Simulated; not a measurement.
# Ti2Gd2B2, LDA: a self-consistent calculation at fixed positions

Program: an electronic-structure code (development build), plane waves with its own PAW datasets. The cell is a known structure type with other elements put in, then strained and with its atoms displaced. It was generated, and needn't be a real material.

## Input

Lengths are in Å, energies in eV and positions fractional. Keys for the starting density, mixing and convergence are left out.

```yaml
crystal:
  lattice:
    - [3.929571, 0.03006, 0.016805]
    - [0.03006, 3.823563, -0.013929]
    - [0.031733, -0.026302, 7.149616]
  atoms:
    - { symbol: Ti, position: [0.742323, 0.238912, 0.002417], spin: 1, spin_axis: [-0.72702, 0.20441, -0.65548] }
    - { symbol: Ti, position: [0.243617, 0.745921, 0.00692], spin: 1, spin_axis: [-0.40993, -0.21361, -0.88675] }
    - { symbol: Gd, position: [0.254084, 0.250883, 0.654189], spin: 7, spin_axis: [0.82425, -0.48855, 0.28625] }
    - { symbol: Gd, position: [0.731024, 0.749849, 0.344899], spin: 7, spin_axis: [0.68172, 0.50902, -0.52551] }
    - { symbol: B, position: [0.248995, 0.245485, 0.253183] }
    - { symbol: B, position: [0.748187, 0.740694, 0.745851] }
kpoints:
  mp_grid: { grid: [5, 5, 3], shift: [0.0, 0.5, 0.5] }
magnetization:
  noncollinear: true
  spin_orbit: false
scf:
  occupations: { method: gaussian, width: 0.0338 }
hamiltonian:
  pseudopotentials: { kind: paw }
  xc: lda
basis:
  ecutwfc: 420
```

## Result

- Free energy: -23453.8390 eV per cell, -3908.9732 eV per atom (its zero depends on the PAW datasets)
- Energy extrapolated to zero smearing: -23453.8376 eV per cell
- Valence electrons: 66
- k-points at the start of the run: 75
- Spin: spinor wavefunctions
- Total spin moment of the cell: about (14.0, 0.2, -2.2) μB

Electrons near each atom are the smooth valence density's integral over a sphere (radii in Å: Ti 1.40, Gd 1.40, B 1.15). The spheres may overlap, only waves up to 11 Å⁻¹ are summed, and the values aren't ionic charges. The spin moments are the program's own, under a smooth weight round each atom that overlaps its neighbours', so an atom can show some of a neighbour's spin and they needn't add up to the total.

| Atom | Electrons | Spin moment (x, y, z), μB |
|---|---|---|
| Ti 1 | 10.95 | -0.06, 0.00, 0.01 |
| Ti 2 | 10.96 | -0.07, 0.00, 0.01 |
| Gd 3 | 15.81 | 6.62, 0.07, -1.02 |
| Gd 4 | 15.83 | 6.62, 0.12, -1.06 |
| B 5 | 2.52 | 0.00, 0.00, 0.00 |
| B 6 | 2.49 | -0.01, 0.00, 0.00 |

Long-wave Fourier components of the smooth valence density, as its integral over the cell times exp(-iG·r), in electrons:

| h k l | d, Å | Re | Im |
|---|---|---|---|
| 0 0 1 | 7.149 | 3.50 | -0.69 |
| 1 0 0 | 3.929 | -1.92 | -0.08 |
| 0 1 0 | 3.823 | 0.24 | 0.02 |
| 0 0 2 | 3.575 | 4.08 | -1.06 |
| 1 0 1 | 3.456 | 16.4 | 0.96 |
| 1 0 -1 | 3.431 | -14.6 | -0.78 |
| 0 1 -1 | 3.382 | -15.5 | 0.24 |
| 0 1 1 | 3.361 | 16.2 | -0.14 |
| 1 1 0 | 2.762 | -8.15 | 0.26 |
| 1 -1 0 | 2.719 | 7.93 | 0.88 |
| 1 0 2 | 2.656 | -17.0 | -0.86 |
| 1 0 -2 | 2.633 | 17.7 | 0.76 |
| 0 1 -2 | 2.621 | 16.9 | -0.15 |
| 0 1 2 | 2.602 | -16.1 | -0.05 |

This state isn't known to be the ground state.
